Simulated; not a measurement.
# LiBi, r2SCAN: a self-consistent calculation at fixed positions

Program: an electronic-structure code (development build), plane waves with its own PAW datasets. The cell is a known structure type with other elements put in, then strained and with its atoms displaced. It was generated, and needn't be a real material.

## Input

Lengths are in Å, energies in eV and positions fractional. Keys for the starting density, mixing and convergence are left out.

```yaml
crystal:
  lattice:
    - [0.007993, 2.791099, 2.847081]
    - [2.851802, -0.033079, 2.888153]
    - [2.780518, 2.760886, 0.038205]
  atoms:
    - { symbol: Li, position: [0.057277, 0.95733, 0.988584] }
    - { symbol: Bi, position: [0.41124, 0.504487, 0.498069] }
kpoints:
  mp_grid: { grid: [6, 5, 6], shift: [0.0, 0.0, 0.0] }
magnetization:
  spin_polarized: false
scf:
  occupations: { method: fermi_dirac }
  lower_state_search: "off"
hamiltonian:
  pseudopotentials: { kind: paw }
  xc: r2scan
basis:
  ecutwfc: 500
```

## Result

- Free energy: -12615.8904 eV per cell, -6307.9452 eV per atom (its zero depends on the PAW datasets)
- Energy extrapolated to zero smearing: -12615.8641 eV per cell
- Valence electrons: 18
- k-points at the start of the run: 92
- Spin: not polarised

Electrons near each atom are the smooth valence density's integral over a sphere (radii in Å: Li 1.40, Bi 1.40). The spheres may overlap, only waves up to 11 Å⁻¹ are summed, and the values aren't ionic charges.

| Atom | Electrons |
|---|---|
| Li 1 | 2.98 |
| Bi 2 | 12.87 |

Long-wave Fourier components of the smooth valence density, as its integral over the cell times exp(-iG·r), in electrons:

| h k l | d, Å | Re | Im |
|---|---|---|---|
| 0 1 0 | 3.309 | -6.82 | 0.77 |
| 1 1 1 | 3.257 | -5.42 | -4.48 |
| 1 0 0 | 3.246 | -5.47 | -5.24 |
| 0 0 1 | 3.199 | -6.52 | 0.03 |
| 1 1 0 | 2.848 | 8.15 | 3.56 |
| 0 1 1 | 2.811 | 8.94 | 0.48 |
| 1 0 1 | 2.792 | 7.73 | 3.37 |
| 1 2 1 | 2.029 | 5.33 | 2.56 |
| 1 -1 0 | 2.004 | 4.83 | 1.55 |
| 0 1 -1 | 1.994 | 5.75 | 0.11 |
| 2 1 1 | 1.993 | 3.33 | 3.32 |
| 1 0 -1 | 1.973 | 4.98 | 1.60 |
| 1 1 2 | 1.959 | 5.01 | 2.28 |
| 1 2 0 | 1.729 | -1.47 | -1.27 |

This state isn't known to be the ground state.
